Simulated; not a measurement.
# C4Mo8, a composed functional: a self-consistent calculation at fixed positions

Program: an electronic-structure code (development build), plane waves with its own PAW datasets. The cell is strained, with displaced atoms. It was generated, and needn't be a real material.

## Input

Lengths are in Å, energies in eV and positions fractional. Keys for the starting density, mixing and convergence are left out.

```yaml
crystal:
  lattice:
    - [4.833525, 0.010702, 0.031641]
    - [0.013617, 6.102775, -0.036934]
    - [0.034815, -0.031938, 5.249869]
  atoms:
    - { symbol: C, position: [0.992873, 0.367355, 0.255331] }
    - { symbol: C, position: [0.509709, 0.128676, 0.74174] }
    - { symbol: C, position: [0.998849, 0.618831, 0.748642] }
    - { symbol: C, position: [0.523419, 0.872173, 0.244087] }
    - { symbol: Mo, position: [0.260926, 0.121307, 0.087513] }
    - { symbol: Mo, position: [0.260535, 0.384253, 0.582744] }
    - { symbol: Mo, position: [0.74313, 0.373404, 0.924062] }
    - { symbol: Mo, position: [0.755913, 0.133678, 0.414238] }
    - { symbol: Mo, position: [0.745977, 0.883988, 0.932572] }
    - { symbol: Mo, position: [0.748643, 0.630802, 0.429389] }
    - { symbol: Mo, position: [0.252062, 0.626143, 0.067882] }
    - { symbol: Mo, position: [0.249361, 0.883607, 0.584603] }
kpoints:
  mp_grid: { grid: [4, 3, 4], shift: [0.5, 0.5, 0.0] }
magnetization:
  spin_polarized: false
scf:
  occupations: { method: fermi_dirac }
  lower_state_search: "off"
hamiltonian:
  pseudopotentials: { kind: paw }
  xc: { exchange: r2scan, correlation: pbe }
basis:
  ecutwfc: 500
```

## Result

- Free energy: -40744.1763 eV per cell, -3395.3480 eV per atom (its zero depends on the PAW datasets)
- Energy extrapolated to zero smearing: -40744.0703 eV per cell
- Valence electrons: 128
- k-points at the start of the run: 24
- Spin: not polarised

Electrons near each atom are the smooth valence density's integral over a sphere (radii in Å: C 1.06, Mo 1.40). The spheres may overlap, only waves up to 11 Å⁻¹ are summed, and the values aren't ionic charges.

| Atom | Electrons |
|---|---|
| C 1 | 4.18 |
| C 2 | 4.22 |
| C 3 | 4.20 |
| C 4 | 4.27 |
| Mo 5 | 12.84 |
| Mo 6 | 12.87 |
| Mo 7 | 12.88 |
| Mo 8 | 13.01 |
| Mo 9 | 12.99 |
| Mo 10 | 12.89 |
| Mo 11 | 12.79 |
| Mo 12 | 12.77 |

Long-wave Fourier components of the smooth valence density, as its integral over the cell times exp(-iG·r), in electrons:

| h k l | d, Å | Re | Im |
|---|---|---|---|
| 0 1 0 | 6.102 | 0.54 | -0.66 |
| 0 0 1 | 5.249 | 0.63 | -0.06 |
| 1 0 0 | 4.833 | -1.98 | 0.88 |
| 0 1 -1 | 4.004 | 1.71 | 2.02 |
| 0 1 1 | 3.956 | 0.09 | -1.29 |
| 1 1 0 | 3.797 | -6.57 | 0.91 |
| 1 -1 0 | 3.780 | -8.03 | -0.01 |
| 1 0 1 | 3.579 | 0.62 | -0.32 |
| 1 0 -1 | 3.532 | -2.63 | 0.40 |
| 1 -1 1 | 3.094 | 5.44 | 0.19 |
| 1 1 1 | 3.081 | -6.82 | 2.01 |
| 1 1 -1 | 3.072 | 7.19 | 0.22 |
| 0 2 0 | 3.051 | 1.10 | -0.08 |
| 1 -1 -1 | 3.042 | -8.38 | 1.39 |

This state isn't known to be the ground state.
